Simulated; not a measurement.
# Sr2H2I2Ca, a composed functional: a self-consistent calculation at fixed positions

Program: an electronic-structure code (development build), plane waves with its own PAW datasets. The cell is a crystal's, with a point defect. It was generated, and needn't be a real material.

## Input

Lengths are in Å, energies in eV and positions fractional. Keys for the starting density, mixing and convergence are left out.

```yaml
crystal:
  lattice:
    - [4.494033, 0.070983, -0.025723]
    - [0.070983, 4.599749, -0.014984]
    - [-0.049727, -0.028968, 8.829863]
  atoms:
    - { symbol: Sr, position: [0.991415, 0.469988, 0.207894] }
    - { symbol: Sr, position: [0.524136, 0.017604, 0.786783] }
    - { symbol: H, position: [0.011606, 0.055549, 0.995359] }
    - { symbol: H, position: [0.47219, 0.450745, 0.003149] }
    - { symbol: I, position: [0.008457, 0.470973, 0.701212] }
    - { symbol: I, position: [0.491228, 0.029791, 0.296571] }
    - { symbol: Ca, position: [0.428174, 0.575427, 0.546743] }
kpoints:
  mp_grid: { grid: [4, 4, 2], shift: [0.5, 0.5, 0.5] }
magnetization:
  spin_polarized: false
scf:
  occupations: { method: fermi_dirac }
  lower_state_search: "off"
hamiltonian:
  pseudopotentials: { kind: paw }
  xc: { exchange: rpw86, correlation: pbe }
basis:
  ecutwfc: 420
```

## Result

- Free energy: -24163.5298 eV per cell, -3451.9328 eV per atom (its zero depends on the PAW datasets)
- Energy extrapolated to zero smearing: -24163.4439 eV per cell
- Valence electrons: 66
- k-points at the start of the run: 16
- Spin: not polarised

Electrons near each atom are the smooth valence density's integral over a sphere (radii in Å: Sr 1.40, H 0.66, I 1.40, Ca 1.40). The spheres may overlap, only waves up to 11 Å⁻¹ are summed, and the values aren't ionic charges.

| Atom | Electrons |
|---|---|
| Sr 1 | 8.02 |
| Sr 2 | 8.08 |
| H 3 | 0.59 |
| H 4 | 0.59 |
| I 5 | 15.34 |
| I 6 | 15.17 |
| Ca 7 | 8.96 |

Long-wave Fourier components of the smooth valence density, as its integral over the cell times exp(-iG·r), in electrons:

| h k l | d, Å | Re | Im |
|---|---|---|---|
| 0 0 1 | 8.829 | -11.7 | 2.66 |
| 0 1 0 | 4.598 | -6.60 | -4.19 |
| 1 0 0 | 4.492 | -6.63 | -3.58 |
| 0 0 2 | 4.415 | -24.9 | -4.77 |
| 0 1 -1 | 4.089 | 7.42 | 10.7 |
| 0 1 1 | 4.068 | 4.52 | -16.3 |
| 1 0 -1 | 4.022 | 5.77 | -6.75 |
| 1 0 1 | 3.986 | 6.32 | 13.6 |
| 1 1 0 | 3.264 | -23.7 | 0.07 |
| 0 1 -2 | 3.195 | -5.98 | -13.2 |
| 0 1 2 | 3.175 | -3.49 | 25.6 |
| 1 0 -2 | 3.167 | -2.41 | 11.2 |
| 1 -1 0 | 3.164 | -25.1 | 5.66 |
| 1 0 2 | 3.131 | -5.77 | -15.7 |

This state isn't known to be the ground state.
